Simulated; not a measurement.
# I4Au4, a composed functional: a self-consistent calculation at fixed positions

Program: an electronic-structure code (development build), plane waves with its own PAW datasets. The cell is a crystal's, with a point defect. It was generated, and needn't be a real material.

## Input

Lengths are in Å, energies in eV and positions fractional. Keys for the starting density, mixing and convergence are left out.

```yaml
crystal:
  lattice:
    - [4.329166, -0.000208, 0.000211]
    - [-0.000208, 4.32869, -0.000361]
    - [0.000666, -0.001139, 13.66309]
  atoms:
    - { symbol: I, position: [0.999773, 0.998096, 0.991414] }
    - { symbol: Au, position: [0.526804, 0.996382, 0.477283] }
    - { symbol: Au, position: [0.502927, 0.491919, 0.995566] }
    - { symbol: Au, position: [0.005658, 0.493921, 0.499614] }
    - { symbol: I, position: [0.298387, 0.255597, 0.150697] }
    - { symbol: Au, position: [0.165974, 0.289196, 0.646064] }
    - { symbol: I, position: [0.714645, 0.766516, 0.346832] }
    - { symbol: I, position: [0.76348, 0.709612, 0.84652] }
kpoints:
  mp_grid: { grid: [3, 3, 1], shift: [0, 0, 0] }
magnetization:
  spin_polarized: false
scf:
  occupations: { method: fermi_dirac, width: 0.0187 }
hamiltonian:
  pseudopotentials: { kind: paw }
  xc: { preset: r2scan0, exx: 0.236 }
basis:
  ecutwfc: 500
```

## Result

The hybrid ran on the mesh above. Its free energy and density were then corrected to a 4×4×2 mesh, by adding the change that an r2SCAN run showed between the two meshes.

- Free energy: -82749.7646 eV per cell, -10343.7206 eV per atom (its zero depends on the PAW datasets)
- Valence electrons: 144
- k-points at the start of the run: 5
- Spin: not polarised

Electrons near each atom are the smooth valence density's integral over a sphere (radii in Å: I 1.40, Au 1.40). The spheres may overlap, only waves up to 11 Å⁻¹ are summed, and the values aren't ionic charges.

| Atom | Electrons |
|---|---|
| I 1 | 15.21 |
| Au 2 | 18.08 |
| Au 3 | 18.04 |
| Au 4 | 18.00 |
| I 5 | 15.20 |
| Au 6 | 17.93 |
| I 7 | 15.46 |
| I 8 | 15.26 |

Long-wave Fourier components of the smooth valence density, as its integral over the cell times exp(-iG·r), in electrons:

| h k l | d, Å | Re | Im |
|---|---|---|---|
| 0 0 1 | 13.663 | -3.58 | 0.03 |
| 0 0 2 | 6.832 | 46.0 | 4.83 |
| 0 0 3 | 4.554 | 0.63 | -1.15 |
| 1 0 0 | 4.329 | 0.09 | 2.46 |
| 0 1 0 | 4.329 | -8.09 | -2.88 |
| 1 0 1 | 4.127 | -6.57 | 13.5 |
| 1 0 -1 | 4.127 | -7.30 | -15.2 |
| 0 1 -1 | 4.127 | -3.82 | 8.60 |
| 0 1 1 | 4.126 | -1.13 | -7.25 |
| 1 0 2 | 3.657 | -45.5 | -7.55 |
| 0 1 -2 | 3.657 | 44.4 | -7.96 |
| 1 0 -2 | 3.657 | 42.8 | 8.57 |
| 0 1 2 | 3.656 | -46.3 | 4.65 |
| 0 0 4 | 3.416 | 10.4 | 9.67 |

This state isn't known to be the ground state.
